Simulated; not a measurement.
# Cu3Fe, a composed functional: a self-consistent calculation at fixed positions

Program: an electronic-structure code (development build), plane waves with its own PAW datasets. The cell is a known structure type with other elements put in, then strained and with its atoms displaced. It was generated, and needn't be a real material.

## Input

Lengths are in Å, energies in eV and positions fractional. Keys for the starting density, mixing and convergence are left out.

```yaml
crystal:
  lattice:
    - [-0.013547, 2.869273, 2.910407]
    - [2.82773, -0.054137, 2.950996]
    - [2.774623, 2.856755, -0.00103]
  atoms:
    - { symbol: Cu, position: [0.008939, 0.013165, 0.988068], spin: 1.0 }
    - { symbol: Cu, position: [0.235857, 0.267389, 0.288015], spin: 1.0 }
    - { symbol: Cu, position: [0.800916, 0.737956, 0.75016], spin: 1.0 }
    - { symbol: Fe, position: [0.504081, 0.519212, 0.417823], spin: 4.0 }
kpoints:
  mp_grid: { grid: [5, 5, 6], shift: [0.0, 0.5, 0.0] }
magnetization:
  spin_polarized: true
scf:
  occupations: { method: fermi_dirac }
hamiltonian:
  pseudopotentials: { kind: paw }
  xc: { exchange: { slater: 0.76, pbe: 0.24 }, correlation: pbe }
basis:
  ecutwfc: 420
```

## Result

- Free energy: -24056.7476 eV per cell, -6014.1869 eV per atom (its zero depends on the PAW datasets)
- Energy extrapolated to zero smearing: -24056.7068 eV per cell
- Valence electrons: 73
- k-points at the start of the run: 76
- Spin: collinear
- Total spin moment of the cell: about 2.9 μB

Electrons near each atom are the smooth valence density's integral over a sphere (radii in Å: Cu 1.40, Fe 1.40). The spheres may overlap, only waves up to 11 Å⁻¹ are summed, and the values aren't ionic charges. The spin moments are the program's own, from other spheres that don't overlap.

| Atom | Electrons | Spin moment, μB |
|---|---|---|
| Cu 1 | 18.86 | 0.03 |
| Cu 2 | 18.97 | 0.12 |
| Cu 3 | 18.95 | 0.12 |
| Fe 4 | 15.86 | 2.55 |

Long-wave Fourier components of the smooth valence density, as its integral over the cell times exp(-iG·r), in electrons:

| h k l | d, Å | Re | Im |
|---|---|---|---|
| 0 1 0 | 3.377 | 0.38 | 0.24 |
| 1 0 0 | 3.315 | 9.28 | -1.26 |
| 0 0 1 | 3.293 | 1.14 | -4.36 |
| 1 1 1 | 3.293 | 4.18 | -5.38 |
| 1 1 0 | 2.931 | -2.97 | 0.14 |
| 1 0 1 | 2.889 | -3.59 | 12.2 |
| 0 1 1 | 2.807 | -3.11 | 7.89 |
| 0 1 -1 | 2.072 | 41.5 | -4.56 |
| 2 1 1 | 2.043 | 40.4 | -6.61 |
| 1 2 1 | 2.041 | 41.6 | -5.65 |
| 1 -1 0 | 2.037 | 41.7 | -1.05 |
| 1 0 -1 | 2.014 | 40.0 | -5.71 |
| 1 1 2 | 1.990 | 37.2 | -1.57 |
| 1 2 0 | 1.776 | 2.45 | -0.24 |

This state isn't known to be the ground state.
